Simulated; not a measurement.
# Ir6Hf2B8, a composed functional: a self-consistent calculation at fixed positions

Program: an electronic-structure code (development build), plane waves with its own PAW datasets. The cell is a slab in vacuum. It was generated, and needn't be a real material.

## Input

Lengths are in Å, energies in eV and positions fractional. Keys for the starting density, mixing and convergence are left out.

```yaml
crystal:
  lattice:
    - [7.537923, 0.0, 0.0]
    - [-3.735679, 6.565994, 0.0]
    - [0.0, 0.0, 19.71061129]
  atoms:
    - { symbol: Ir, position: [0.083365, 0.323273, 0.56055765] }
    - { symbol: Ir, position: [0.773048, 0.079447, 0.48122554] }
    - { symbol: Ir, position: [0.671584, 0.762665, 0.56324793] }
    - { symbol: Ir, position: [0.942066, 0.63554, 0.46712775] }
    - { symbol: Ir, position: [0.266012, 0.911304, 0.5581167] }
    - { symbol: Ir, position: [0.342295, 0.289391, 0.46246514] }
    - { symbol: Hf, position: [0.302686, 0.657259, 0.48313521] }
    - { symbol: Hf, position: [0.671045, 0.331193, 0.55755601] }
    - { symbol: B, position: [0.009746, 0.996308, 0.51544996] }
    - { symbol: B, position: [0.015209, 0.027472, 0.4312398] }
    - { symbol: B, position: [0.387144, 0.433532, 0.56826025] }
    - { symbol: B, position: [0.974992, 0.387291, 0.47663134] }
    - { symbol: B, position: [0.579548, 0.937281, 0.55930265] }
    - { symbol: B, position: [0.620349, 0.559903, 0.46745572] }
    - { symbol: B, position: [0.058741, 0.612479, 0.5687602] }
    - { symbol: B, position: [0.438466, 0.030773, 0.48665278] }
kpoints:
  mp_grid: { grid: [3, 3, 1], shift: [0.5, 0.5, 0.0] }
magnetization:
  spin_polarized: false
scf:
  occupations: { method: fermi_dirac }
  lower_state_search: "off"
hamiltonian:
  pseudopotentials: { kind: paw }
  xc: { exchange: r2scan, correlation: pbe }
efield:
  axis: 3
  dipole_correction: true
basis:
  ecutwfc: 500
```

## Result

- Free energy: -104380.3065 eV per cell, -6523.7692 eV per atom (its zero depends on the PAW datasets)
- Energy extrapolated to zero smearing: -104380.1313 eV per cell
- Valence electrons: 178
- k-points at the start of the run: 5
- Spin: not polarised

Electrons near each atom are the smooth valence density's integral over a sphere (radii in Å: Ir 1.40, Hf 1.40, B 1.15). The spheres may overlap, only waves up to 11 Å⁻¹ are summed, and the values aren't ionic charges.

| Atom | Electrons |
|---|---|
| Ir 1 | 16.31 |
| Ir 2 | 16.37 |
| Ir 3 | 16.29 |
| Ir 4 | 16.18 |
| Ir 5 | 16.47 |
| Ir 6 | 15.98 |
| Hf 7 | 24.18 |
| Hf 8 | 23.82 |
| B 9 | 2.86 |
| B 10 | 2.64 |
| B 11 | 2.79 |
| B 12 | 3.37 |
| B 13 | 3.66 |
| B 14 | 2.73 |
| B 15 | 2.93 |
| B 16 | 3.25 |

Long-wave Fourier components of the smooth valence density, as its integral over the cell times exp(-iG·r), in electrons:

| h k l | d, Å | Re | Im |
|---|---|---|---|
| 0 0 1 | 19.711 | -168 | 17.0 |
| 0 0 2 | 9.855 | 141 | -29.1 |
| 0 0 3 | 6.570 | -102 | 33.1 |
| 0 1 0 | 6.566 | -16.2 | -1.87 |
| 1 0 0 | 6.552 | -4.76 | -3.79 |
| 1 -1 0 | 6.523 | -17.1 | 6.06 |
| 0 1 1 | 6.229 | 18.0 | 1.22 |
| 0 1 -1 | 6.229 | 12.9 | 1.30 |
| 1 0 1 | 6.217 | -1.07 | 0.12 |
| 1 0 -1 | 6.217 | 10.1 | 8.17 |
| 1 -1 1 | 6.193 | 18.2 | -10.3 |
| 1 -1 -1 | 6.193 | 15.7 | -2.45 |
| 0 1 2 | 5.464 | -18.4 | 0.09 |
| 0 1 -2 | 5.464 | -8.28 | 0.89 |

This state isn't known to be the ground state.
